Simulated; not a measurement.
# Nb7O24K8, r2SCAN: a self-consistent calculation at fixed positions

Program: an electronic-structure code (development build), plane waves with its own PAW datasets. The cell is a crystal's, with a point defect. It was generated, and needn't be a real material.

## Input

Lengths are in Å, energies in eV and positions fractional. Keys for the starting density, mixing and convergence are left out.

```yaml
crystal:
  lattice:
    - [8.07901228, 0.0, 0.0]
    - [0.0, 8.07901228, 0.0]
    - [0.0, 0.0, 8.07901228]
  atoms:
    - { symbol: Nb, position: [0.0, 0.0, 0.5] }
    - { symbol: Nb, position: [0.0, 0.5, 0.0] }
    - { symbol: Nb, position: [0.0, 0.5, 0.5] }
    - { symbol: Nb, position: [0.5, 0.0, 0.0] }
    - { symbol: Nb, position: [0.5, 0.0, 0.5] }
    - { symbol: Nb, position: [0.5, 0.5, 0.0] }
    - { symbol: Nb, position: [0.5, 0.5, 0.5] }
    - { symbol: O, position: [0.25, 0.0, 0.0], spin: 0.3333 }
    - { symbol: O, position: [0.25, 0.0, 0.5] }
    - { symbol: O, position: [0.25, 0.5, 0.0] }
    - { symbol: O, position: [0.25, 0.5, 0.5] }
    - { symbol: O, position: [0.75, 0.0, 0.0], spin: 0.3333 }
    - { symbol: O, position: [0.75, 0.0, 0.5] }
    - { symbol: O, position: [0.75, 0.5, 0.0] }
    - { symbol: O, position: [0.75, 0.5, 0.5] }
    - { symbol: O, position: [0.0, 0.25, 0.0], spin: 0.3333 }
    - { symbol: O, position: [0.0, 0.25, 0.5] }
    - { symbol: O, position: [0.0, 0.75, 0.0], spin: 0.3333 }
    - { symbol: O, position: [0.0, 0.75, 0.5] }
    - { symbol: O, position: [0.5, 0.25, 0.0] }
    - { symbol: O, position: [0.5, 0.25, 0.5] }
    - { symbol: O, position: [0.5, 0.75, 0.0] }
    - { symbol: O, position: [0.5, 0.75, 0.5] }
    - { symbol: O, position: [0.0, 0.0, 0.25], spin: 0.3333 }
    - { symbol: O, position: [0.0, 0.0, 0.75], spin: 0.3333 }
    - { symbol: O, position: [0.0, 0.5, 0.25] }
    - { symbol: O, position: [0.0, 0.5, 0.75] }
    - { symbol: O, position: [0.5, 0.0, 0.25] }
    - { symbol: O, position: [0.5, 0.0, 0.75] }
    - { symbol: O, position: [0.5, 0.5, 0.25] }
    - { symbol: O, position: [0.5, 0.5, 0.75] }
    - { symbol: K, position: [0.25, 0.25, 0.25] }
    - { symbol: K, position: [0.25, 0.25, 0.75] }
    - { symbol: K, position: [0.25, 0.75, 0.25] }
    - { symbol: K, position: [0.25, 0.75, 0.75] }
    - { symbol: K, position: [0.75, 0.25, 0.25] }
    - { symbol: K, position: [0.75, 0.25, 0.75] }
    - { symbol: K, position: [0.75, 0.75, 0.25] }
    - { symbol: K, position: [0.75, 0.75, 0.75] }
kpoints:
  mp_grid: { grid: [3, 3, 3], shift: [0.5, 0.5, 0.5] }
magnetization:
  spin_polarized: true
scf:
  occupations: { method: fermi_dirac }
hamiltonian:
  pseudopotentials: { kind: paw }
  xc: r2scan
basis:
  ecutwfc: 500
total_charge: -3
```

## Result

- Free energy: -57937.7149 eV per cell, -1485.5824 eV per atom (its zero depends on the PAW datasets)
- Energy extrapolated to zero smearing: -57937.6715 eV per cell
- Valence electrons: 310
- k-points at the start of the run: 4
- Spin: collinear

Electrons near each atom are the smooth valence density's integral over a sphere (radii in Å: Nb 1.40, O 0.95, K 1.40). The spheres may overlap, only waves up to 11 Å⁻¹ are summed, and the values aren't ionic charges. The spin moments are the program's own, from other spheres that don't overlap.

| Atom | Electrons | Spin moment, μB |
|---|---|---|
| Nb 1 | 11.83 | -0.04 |
| Nb 2 | 11.83 | -0.04 |
| Nb 3 | 11.77 | -0.01 |
| Nb 4 | 11.83 | -0.04 |
| Nb 5 | 11.77 | -0.01 |
| Nb 6 | 11.77 | -0.01 |
| Nb 7 | 11.76 | 0.00 |
| O 8 | 5.54 | 0.35 |
| O 9 | 5.78 | 0.00 |
| O 10 | 5.78 | 0.00 |
| O 11 | 5.78 | 0.00 |
| O 12 | 5.54 | 0.35 |
| O 13 | 5.78 | 0.00 |
| O 14 | 5.78 | 0.00 |
| O 15 | 5.78 | 0.00 |
| O 16 | 5.54 | 0.35 |
| O 17 | 5.78 | 0.00 |
| O 18 | 5.54 | 0.35 |
| O 19 | 5.78 | 0.00 |
| O 20 | 5.78 | 0.00 |
| O 21 | 5.78 | 0.00 |
| O 22 | 5.78 | 0.00 |
| O 23 | 5.78 | 0.00 |
| O 24 | 5.54 | 0.35 |
| O 25 | 5.54 | 0.35 |
| O 26 | 5.78 | 0.00 |
| O 27 | 5.78 | 0.00 |
| O 28 | 5.78 | 0.00 |
| O 29 | 5.78 | 0.00 |
| O 30 | 5.78 | 0.00 |
| O 31 | 5.78 | 0.00 |
| K 32 | 7.93 | 0.00 |
| K 33 | 7.93 | 0.00 |
| K 34 | 7.93 | 0.00 |
| K 35 | 7.93 | 0.00 |
| K 36 | 7.93 | 0.00 |
| K 37 | 7.93 | 0.00 |
| K 38 | 7.93 | 0.00 |
| K 39 | 7.93 | 0.00 |

Long-wave Fourier components of the smooth valence density, as its integral over the cell times exp(-iG·r), in electrons:

| h k l | d, Å | Re | Im |
|---|---|---|---|
| 0 0 1 | 8.079 | -11.1 | 0.00 |
| 0 1 0 | 8.079 | -11.1 | 0.00 |
| 1 0 0 | 8.079 | -11.1 | 0.00 |
| 0 1 1 | 5.713 | -10.2 | 0.00 |
| 0 1 -1 | 5.713 | -10.2 | 0.00 |
| 1 0 1 | 5.713 | -10.2 | 0.00 |
| 1 0 -1 | 5.713 | -10.2 | 0.00 |
| 1 1 0 | 5.713 | -10.2 | 0.00 |
| 1 -1 0 | 5.713 | -10.2 | 0.00 |
| 1 1 1 | 4.664 | -9.34 | 0.00 |
| 1 1 -1 | 4.664 | -9.34 | 0.00 |
| 1 -1 1 | 4.664 | -9.34 | 0.00 |
| 1 -1 -1 | 4.664 | -9.34 | 0.00 |
| 0 0 2 | 4.040 | 50.9 | 0.00 |

This state isn't known to be the ground state.
